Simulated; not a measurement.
# S8Yb4Cd2, a composed functional: a self-consistent calculation at fixed positions

Program: an electronic-structure code (development build), plane waves with its own PAW datasets. The cell is strained, with displaced atoms. It was generated, and needn't be a real material.

## Input

Lengths are in Å, energies in eV and positions fractional. Keys for the starting density, mixing and convergence are left out.

```yaml
crystal:
  lattice:
    - [-0.019704, 5.635526, 5.623021]
    - [5.613635, -0.010324, 5.613642]
    - [5.617123, 5.629635, -0.013812]
  atoms:
    - { symbol: S, position: [0.366737, 0.378617, 0.383865] }
    - { symbol: S, position: [0.371891, 0.891469, 0.866252] }
    - { symbol: S, position: [0.378919, 0.379787, 0.872378] }
    - { symbol: S, position: [0.880488, 0.375653, 0.882345] }
    - { symbol: S, position: [0.865455, 0.381798, 0.377394] }
    - { symbol: S, position: [0.856692, 0.870745, 0.886814] }
    - { symbol: S, position: [0.383926, 0.863771, 0.368294] }
    - { symbol: S, position: [0.870579, 0.868659, 0.38485] }
    - { symbol: Yb, position: [0.620595, 0.625745, 0.626287] }
    - { symbol: Yb, position: [0.13045, 0.620612, 0.618691] }
    - { symbol: Yb, position: [0.628306, 0.603982, 0.134251] }
    - { symbol: Yb, position: [0.628585, 0.126108, 0.61993] }
    - { symbol: Cd, position: [0.004966, 0.002197, 0.996682] }
    - { symbol: Cd, position: [0.256045, 0.257642, 0.237342] }
kpoints:
  mp_grid: { grid: [3, 3, 3], shift: [0.0, 0.5, 0.5] }
magnetization:
  spin_polarized: false
scf:
  occupations: { method: fermi_dirac }
  lower_state_search: standard
hamiltonian:
  pseudopotentials: { kind: paw }
  xc: { exchange: r2scan, correlation: pbesol }
basis:
  ecutwfc: 500
```

## Result

- Free energy: -79115.2558 eV per cell, -5651.0897 eV per atom (its zero depends on the PAW datasets)
- Energy extrapolated to zero smearing: -79114.8854 eV per cell
- Valence electrons: 184
- k-points at the start of the run: 14
- Spin: not polarised

Electrons near each atom are the smooth valence density's integral over a sphere (radii in Å: S 1.32, Yb 1.40, Cd 1.40). The spheres may overlap, only waves up to 11 Å⁻¹ are summed, and the values aren't ionic charges.

| Atom | Electrons |
|---|---|
| S 1 | 5.44 |
| S 2 | 5.39 |
| S 3 | 5.43 |
| S 4 | 5.41 |
| S 5 | 5.40 |
| S 6 | 5.35 |
| S 7 | 5.37 |
| S 8 | 5.39 |
| Yb 9 | 21.87 |
| Yb 10 | 21.87 |
| Yb 11 | 21.90 |
| Yb 12 | 21.87 |
| Cd 13 | 18.80 |
| Cd 14 | 18.77 |

Long-wave Fourier components of the smooth valence density, as its integral over the cell times exp(-iG·r), in electrons:

| h k l | d, Å | Re | Im |
|---|---|---|---|
| 1 0 0 | 6.514 | -14.1 | 12.2 |
| 0 0 1 | 6.505 | -13.0 | 11.2 |
| 0 1 0 | 6.499 | -16.1 | 10.1 |
| 1 1 1 | 6.483 | -12.0 | -14.8 |
| 1 0 1 | 5.638 | 2.83 | -0.96 |
| 1 1 0 | 5.625 | 2.26 | 0.78 |
| 0 1 1 | 5.625 | 0.37 | -0.43 |
| 1 -1 0 | 3.988 | 30.9 | -0.58 |
| 1 0 -1 | 3.986 | 30.9 | -1.85 |
| 0 1 -1 | 3.984 | 31.2 | -6.23 |
| 2 1 1 | 3.981 | 31.1 | -3.71 |
| 1 1 2 | 3.976 | 30.9 | 3.66 |
| 1 2 1 | 3.969 | 30.7 | 1.96 |
| 2 0 1 | 3.401 | 37.9 | 39.8 |

This state isn't known to be the ground state.
